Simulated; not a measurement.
# Zr2Ti2As2, PBE: a self-consistent calculation at fixed positions

Program: an electronic-structure code (development build), plane waves with its own PAW datasets. The cell matches entry 4000091 of the Crystallography Open Database, at 1.046 times its volume per atom.

## Input

Lengths are in Å, energies in eV and positions fractional. Keys for the starting density, mixing and convergence are left out.

```yaml
crystal:
  lattice:
    - [0.0, 3.850329, 0.0]
    - [3.850329, 0.0, 0.0]
    - [1.925164, 1.925164, -7.513258]
  atoms:
    - { symbol: Zr, position: [0.32097, 0.32097, 0.35806] }
    - { symbol: Zr, position: [0.67903, 0.67903, 0.64194] }
    - { symbol: Ti, position: [0.5, 0.0, 0.0] }
    - { symbol: Ti, position: [0.0, 0.5, 0.0] }
    - { symbol: As, position: [0.13029, 0.13029, 0.73942] }
    - { symbol: As, position: [0.86971, 0.86971, 0.26058] }
kpoints:
  mp_grid: { grid: [5, 5, 3], shift: [0.5, 0.5, 0.0] }
magnetization:
  spin_polarized: false
scf:
  occupations: { method: fermi_dirac }
  lower_state_search: "off"
hamiltonian:
  pseudopotentials: { kind: paw }
  xc: pbe
basis:
  ecutwfc: 420
```

## Result

- Free energy: -23085.2310 eV per cell, -3847.5385 eV per atom (its zero depends on the PAW datasets)
- Energy extrapolated to zero smearing: -23085.1701 eV per cell
- Valence electrons: 78
- k-points at the start of the run: 24
- Spin: not polarised

Electrons near each atom are the smooth valence density's integral over a sphere (radii in Å: Zr 1.40, Ti 1.40, As 1.40). The spheres may overlap, only waves up to 11 Å⁻¹ are summed, and the values aren't ionic charges.

| Atom | Electrons |
|---|---|
| Zr 1 | 10.00 |
| Zr 2 | 10.00 |
| Ti 3 | 11.03 |
| Ti 4 | 11.03 |
| As 5 | 14.37 |
| As 6 | 14.37 |

Long-wave Fourier components of the smooth valence density, as its integral over the cell times exp(-iG·r), in electrons:

| h k l | d, Å | Re | Im |
|---|---|---|---|
| 0 0 1 | 7.513 | 6.84 | 0.00 |
| 0 0 2 | 3.757 | -8.58 | 0.00 |
| 0 1 1 | 3.730 | 9.11 | 0.00 |
| 1 0 1 | 3.730 | 9.11 | 0.00 |
| 0 1 0 | 3.730 | 9.11 | 0.00 |
| 1 0 0 | 3.730 | 9.11 | 0.00 |
| 0 1 2 | 3.053 | -4.14 | 0.00 |
| 0 1 -1 | 3.053 | -4.14 | 0.00 |
| 1 0 2 | 3.053 | -4.14 | 0.00 |
| 1 0 -1 | 3.053 | -4.14 | 0.00 |
| 1 1 1 | 2.723 | 15.9 | 0.00 |
| 1 -1 0 | 2.723 | 15.9 | 0.00 |
| 1 -1 1 | 2.560 | -19.8 | 0.00 |
| 1 -1 -1 | 2.560 | -19.8 | 0.00 |

This state isn't known to be the ground state.
